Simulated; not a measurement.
# Cs2MoCl5, a composed functional: a self-consistent calculation at fixed positions

Program: an electronic-structure code (development build), plane waves with its own PAW datasets. The cell is a crystal's, with a point defect. It was generated, and needn't be a real material.

## Input

Lengths are in Å, energies in eV and positions fractional. Keys for the starting density, mixing and convergence are left out.

```yaml
crystal:
  lattice:
    - [-0.003438, 5.135988, 5.140418]
    - [5.157095, -0.015486, 5.152465]
    - [5.152678, 5.143618, -0.011069]
  atoms:
    - { symbol: Cs, position: [0.248411, 0.261878, 0.254711] }
    - { symbol: Cs, position: [0.710349, 0.74494, 0.748567] }
    - { symbol: Mo, position: [0.986968, 0.044314, 0.001109] }
    - { symbol: Cl, position: [0.284757, 0.724322, 0.22633] }
    - { symbol: Cl, position: [0.239909, 0.74772, 0.769313] }
    - { symbol: Cl, position: [0.774055, 0.223962, 0.806918] }
    - { symbol: Cl, position: [0.254332, 0.194215, 0.759113] }
    - { symbol: Cl, position: [0.773086, 0.759899, 0.224395] }
kpoints:
  mp_grid: { grid: [3, 3, 3], shift: [0.0, 0.5, 0.5] }
magnetization:
  spin_polarized: false
scf:
  occupations: { method: gaussian, width: 0.147 }
  lower_state_search: "off"
hamiltonian:
  pseudopotentials: { kind: paw }
  xc: { exchange: r2scan, correlation: pbe }
basis:
  ecutwfc: 500
```

## Result

- Free energy: -21766.0126 eV per cell, -2720.7516 eV per atom (its zero depends on the PAW datasets)
- Energy extrapolated to zero smearing: -21765.9596 eV per cell
- Valence electrons: 67
- k-points at the start of the run: 14
- Spin: not polarised

Electrons near each atom are the smooth valence density's integral over a sphere (radii in Å: Cs 1.40, Mo 1.40, Cl 1.28). The spheres may overlap, only waves up to 11 Å⁻¹ are summed, and the values aren't ionic charges.

| Atom | Electrons |
|---|---|
| Cs 1 | 6.69 |
| Cs 2 | 6.70 |
| Mo 3 | 12.67 |
| Cl 4 | 6.23 |
| Cl 5 | 6.20 |
| Cl 6 | 6.45 |
| Cl 7 | 6.37 |
| Cl 8 | 6.24 |

Long-wave Fourier components of the smooth valence density, as its integral over the cell times exp(-iG·r), in electrons:

| h k l | d, Å | Re | Im |
|---|---|---|---|
| 0 1 0 | 5.961 | 12.8 | 3.69 |
| 0 0 1 | 5.955 | 16.3 | 5.52 |
| 1 0 0 | 5.943 | 10.7 | -5.45 |
| 1 1 1 | 5.938 | 18.5 | 3.88 |
| 0 1 1 | 5.157 | 15.1 | 0.70 |
| 1 1 0 | 5.152 | 5.22 | -3.82 |
| 1 0 1 | 5.147 | 5.65 | 1.87 |
| 0 1 -1 | 3.650 | 4.59 | -4.96 |
| 1 -1 0 | 3.646 | 12.5 | 5.29 |
| 1 2 1 | 3.645 | 12.3 | -5.21 |
| 1 0 -1 | 3.644 | 12.6 | 1.51 |
| 1 1 2 | 3.640 | 13.6 | 2.88 |
| 2 1 1 | 3.633 | 4.09 | 3.27 |
| 0 2 1 | 3.111 | 7.40 | -7.74 |

This state isn't known to be the ground state.
